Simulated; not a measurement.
# Mn2Ca6N6Tl, PBE: a self-consistent calculation at fixed positions

Program: an electronic-structure code (development build), plane waves with its own PAW datasets. The cell is a known structure type with other elements put in, then strained and with its atoms displaced. It was generated, and needn't be a real material.

## Input

Lengths are in Å, energies in eV and positions fractional. Keys for the starting density, mixing and convergence are left out.

```yaml
crystal:
  lattice:
    - [4.556531, 2.721423, 3.192623]
    - [-4.526558, 2.699141, 3.167825]
    - [-0.00431, -5.322761, 3.098381]
  atoms:
    - { symbol: Mn, position: [0.383327, 0.374323, 0.366787] }
    - { symbol: Mn, position: [0.629491, 0.633026, 0.623889] }
    - { symbol: Ca, position: [0.189008, 0.356711, 0.893703] }
    - { symbol: Ca, position: [0.885339, 0.190907, 0.341785] }
    - { symbol: Ca, position: [0.350971, 0.8957, 0.211111] }
    - { symbol: Ca, position: [0.79916, 0.643559, 0.100084] }
    - { symbol: Ca, position: [0.10926, 0.774779, 0.652438] }
    - { symbol: Ca, position: [0.643346, 0.101983, 0.813522] }
    - { symbol: "N", position: [0.532024, 0.273869, 0.159905] }
    - { symbol: "N", position: [0.157016, 0.538452, 0.280919] }
    - { symbol: "N", position: [0.287449, 0.156854, 0.531843] }
    - { symbol: "N", position: [0.460125, 0.724039, 0.853096] }
    - { symbol: "N", position: [0.835721, 0.467927, 0.723033] }
    - { symbol: "N", position: [0.711251, 0.845825, 0.471756] }
    - { symbol: Tl, position: [0.007212, 0.011051, 0.999616] }
kpoints:
  mp_grid: { grid: [3, 3, 3], shift: [0.0, 0.0, 0.0] }
magnetization:
  spin_polarized: false
scf:
  occupations: { method: fermi_dirac }
  lower_state_search: "off"
hamiltonian:
  pseudopotentials: { kind: paw }
  xc: pbe
basis:
  ecutwfc: 420
```

## Result

- Free energy: -32451.4850 eV per cell, -2163.4323 eV per atom (its zero depends on the PAW datasets)
- Energy extrapolated to zero smearing: -32451.3222 eV per cell
- Valence electrons: 133
- k-points at the start of the run: 14
- Spin: not polarised

Electrons near each atom are the smooth valence density's integral over a sphere (radii in Å: Mn 1.40, Ca 1.40, N 1.02, Tl 1.40). The spheres may overlap, only waves up to 11 Å⁻¹ are summed, and the values aren't ionic charges.

| Atom | Electrons |
|---|---|
| Mn 1 | 15.70 |
| Mn 2 | 15.71 |
| Ca 3 | 8.72 |
| Ca 4 | 8.71 |
| Ca 5 | 8.72 |
| Ca 6 | 8.66 |
| Ca 7 | 8.67 |
| Ca 8 | 8.71 |
| N 9 | 4.85 |
| N 10 | 4.75 |
| N 11 | 4.71 |
| N 12 | 4.73 |
| N 13 | 4.80 |
| N 14 | 4.79 |
| Tl 15 | 11.91 |

Long-wave Fourier components of the smooth valence density, as its integral over the cell times exp(-iG·r), in electrons:

| h k l | d, Å | Re | Im |
|---|---|---|---|
| 1 0 0 | 6.118 | -6.36 | 0.36 |
| 0 1 0 | 6.075 | -5.60 | 0.40 |
| 0 0 1 | 6.061 | -3.90 | -0.91 |
| 1 0 -1 | 4.622 | 24.8 | -1.61 |
| 0 1 -1 | 4.603 | 25.1 | -0.94 |
| 1 -1 0 | 4.542 | 20.9 | 0.36 |
| 1 1 0 | 4.112 | -0.71 | 0.02 |
| 1 0 1 | 4.046 | 1.46 | 1.04 |
| 0 1 1 | 4.034 | -1.54 | -2.83 |
| 1 1 -1 | 3.724 | -7.41 | 1.33 |
| 1 -1 -1 | 3.635 | -6.66 | 1.79 |
| 1 -1 1 | 3.634 | -8.24 | -0.09 |
| 1 1 1 | 3.152 | 10.9 | -3.22 |
| 2 0 0 | 3.059 | -5.32 | -1.23 |

This state isn't known to be the ground state.
